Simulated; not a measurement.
# Sc5In5Ag10, PBE: a self-consistent calculation at fixed positions

Program: an electronic-structure code (development build), plane waves with its own PAW datasets. The cell is a slab in vacuum. It was generated, and needn't be a real material.

## Input

Lengths are in Å, energies in eV and positions fractional. Keys for the starting density, mixing and convergence are left out.

```yaml
crystal:
  lattice:
    - [4.750849, 0.0, 0.0]
    - [2.285058, -8.059743, 0.0]
    - [0.0, 0.0, 18.759328]
  atoms:
    - { symbol: Sc, position: [0.529311, 0.427952, 0.020349] }
    - { symbol: Sc, position: [0.128174, 0.008388, 0.120455] }
    - { symbol: Sc, position: [0.945748, 0.588047, 0.232357] }
    - { symbol: Sc, position: [0.595086, 0.080736, 0.329432] }
    - { symbol: Sc, position: [0.38196, 0.641679, 0.45968] }
    - { symbol: In, position: [0.843056, 0.762793, 0.08691] }
    - { symbol: In, position: [0.488173, 0.248839, 0.17809] }
    - { symbol: In, position: [0.203005, 0.785469, 0.277246] }
    - { symbol: In, position: [0.051447, 0.323098, 0.38515] }
    - { symbol: In, position: [0.803365, 0.869277, 0.493304] }
    - { symbol: Ag, position: [0.657696, 0.057818, 0.028311] }
    - { symbol: Ag, position: [0.357281, 0.612354, 0.148226] }
    - { symbol: Ag, position: [0.110508, 0.173944, 0.259203] }
    - { symbol: Ag, position: [0.805534, 0.693348, 0.36336] }
    - { symbol: Ag, position: [0.579897, 0.297329, 0.467298] }
    - { symbol: Ag, position: [0.054082, 0.331449, 0.099612] }
    - { symbol: Ag, position: [0.730609, 0.911806, 0.191726] }
    - { symbol: Ag, position: [0.494753, 0.43161, 0.312937] }
    - { symbol: Ag, position: [0.172122, 0.007841, 0.414532] }
    - { symbol: Ag, position: [0.906711, 0.551179, 0.514612] }
kpoints:
  mp_grid: { grid: [4, 3, 1], shift: [0.5, 0.5, 0.0] }
magnetization:
  spin_polarized: false
scf:
  occupations: { method: fermi_dirac }
  lower_state_search: "off"
hamiltonian:
  pseudopotentials: { kind: paw }
  xc: pbe
basis:
  ecutwfc: 420
```

## Result

- Free energy: -114568.6277 eV per cell, -5728.4314 eV per atom (its zero depends on the PAW datasets)
- Energy extrapolated to zero smearing: -114568.4231 eV per cell
- Valence electrons: 310
- k-points at the start of the run: 6
- Spin: not polarised

Electrons near each atom are the smooth valence density's integral over a sphere (radii in Å: Sc 1.40, In 1.40, Ag 1.40). The spheres may overlap, only waves up to 11 Å⁻¹ are summed, and the values aren't ionic charges.

| Atom | Electrons |
|---|---|
| Sc 1 | 9.32 |
| Sc 2 | 9.58 |
| Sc 3 | 9.77 |
| Sc 4 | 9.56 |
| Sc 5 | 9.52 |
| In 6 | 11.77 |
| In 7 | 11.69 |
| In 8 | 11.66 |
| In 9 | 11.62 |
| In 10 | 11.50 |
| Ag 11 | 18.05 |
| Ag 12 | 18.21 |
| Ag 13 | 18.26 |
| Ag 14 | 18.19 |
| Ag 15 | 18.01 |
| Ag 16 | 18.20 |
| Ag 17 | 18.48 |
| Ag 18 | 18.12 |
| Ag 19 | 18.14 |
| Ag 20 | 18.12 |

Long-wave Fourier components of the smooth valence density, as its integral over the cell times exp(-iG·r), in electrons:

| h k l | d, Å | Re | Im |
|---|---|---|---|
| 0 0 1 | 18.759 | -26.1 | -180 |
| 0 0 2 | 9.380 | 17.8 | -5.05 |
| 0 1 0 | 8.060 | -7.35 | -6.91 |
| 0 1 1 | 7.405 | 14.3 | -13.1 |
| 0 1 -1 | 7.405 | 23.1 | -8.30 |
| 0 0 3 | 6.253 | -27.1 | -48.9 |
| 0 1 2 | 6.113 | -1.25 | -4.37 |
| 0 1 -2 | 6.113 | -13.3 | -3.44 |
| 0 1 3 | 4.941 | 2.28 | -22.7 |
| 0 1 -3 | 4.941 | 16.7 | -14.0 |
| 0 0 4 | 4.690 | 12.0 | -2.90 |
| 1 0 0 | 4.571 | 6.96 | 19.4 |
| 1 1 0 | 4.543 | -12.7 | 26.8 |
| 1 0 1 | 4.441 | -18.6 | -8.99 |

This state isn't known to be the ground state.
